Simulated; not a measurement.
# Na2PtS2, a composed functional: a self-consistent calculation at fixed positions

Program: an electronic-structure code (development build), plane waves with its own PAW datasets. The cell is a known structure type with other elements put in, at an estimated volume, with no exact symmetry. It was generated, and needn't be a real material.

## Input

Lengths are in Å, energies in eV and positions fractional. Keys for the starting density, mixing and convergence are left out.

```yaml
crystal:
  lattice:
    - [-0.05522992, 0.02920462, 3.30290034]
    - [4.17131344, -3.3115956, 1.55057568]
    - [4.04514448, 3.07152337, -1.69472889]
  atoms:
    - { symbol: Na, position: [0.490337, 0.697109, 0.658531] }
    - { symbol: Na, position: [0.485735, 0.350484, 0.311539] }
    - { symbol: Pt, position: [0.007792, 0.008417, 0.010912] }
    - { symbol: S, position: [0.730037, 0.774346, 0.239276] }
    - { symbol: S, position: [0.303983, 0.197149, 0.799077] }
kpoints:
  mp_grid: { grid: [6, 4, 4], shift: [0.0, 0.0, 0.0] }
magnetization:
  spin_polarized: false
scf:
  occupations: { method: fermi_dirac }
  lower_state_search: "off"
hamiltonian:
  pseudopotentials: { kind: paw }
  xc: { exchange: rpw86, correlation: lda }
basis:
  ecutwfc: 420
```

## Result

- Free energy: -17574.2754 eV per cell, -3514.8551 eV per atom (its zero depends on the PAW datasets)
- Energy extrapolated to zero smearing: -17574.2753 eV per cell
- Valence electrons: 48
- k-points at the start of the run: 52
- Spin: not polarised

Electrons near each atom are the smooth valence density's integral over a sphere (radii in Å: Na 1.40, Pt 1.40, S 1.32). The spheres may overlap, only waves up to 11 Å⁻¹ are summed, and the values aren't ionic charges.

| Atom | Electrons |
|---|---|
| Na 1 | 8.36 |
| Na 2 | 8.33 |
| Pt 3 | 17.93 |
| S 4 | 5.90 |
| S 5 | 6.19 |

Long-wave Fourier components of the smooth valence density, as the integral over the cell of the density times exp(-iG·r), in electrons:

| h k l | d, Å | Re | Im |
|---|---|---|---|
| 0 1 0 | 5.193 | 9.98 | 0.50 |
| 0 0 1 | 4.914 | 9.15 | -1.90 |
| 0 1 1 | 4.101 | 12.8 | -1.42 |
| 0 1 -1 | 3.202 | 19.3 | -4.31 |
| 1 0 -1 | 3.099 | 11.8 | 0.03 |
| 1 1 0 | 3.027 | 11.3 | -1.49 |
| 1 0 0 | 2.954 | -3.47 | -1.41 |
| 1 1 -1 | 2.915 | -3.15 | 1.76 |
| 0 2 0 | 2.597 | -1.07 | 0.46 |
| 0 2 1 | 2.568 | 22.1 | -4.01 |
| 0 1 2 | 2.464 | 21.0 | -1.21 |
| 1 -1 -1 | 2.464 | 14.6 | 1.60 |
| 0 0 2 | 2.457 | -1.33 | -1.70 |
| 1 0 -2 | 2.380 | 14.7 | -0.06 |

This state isn't known to be the ground state.
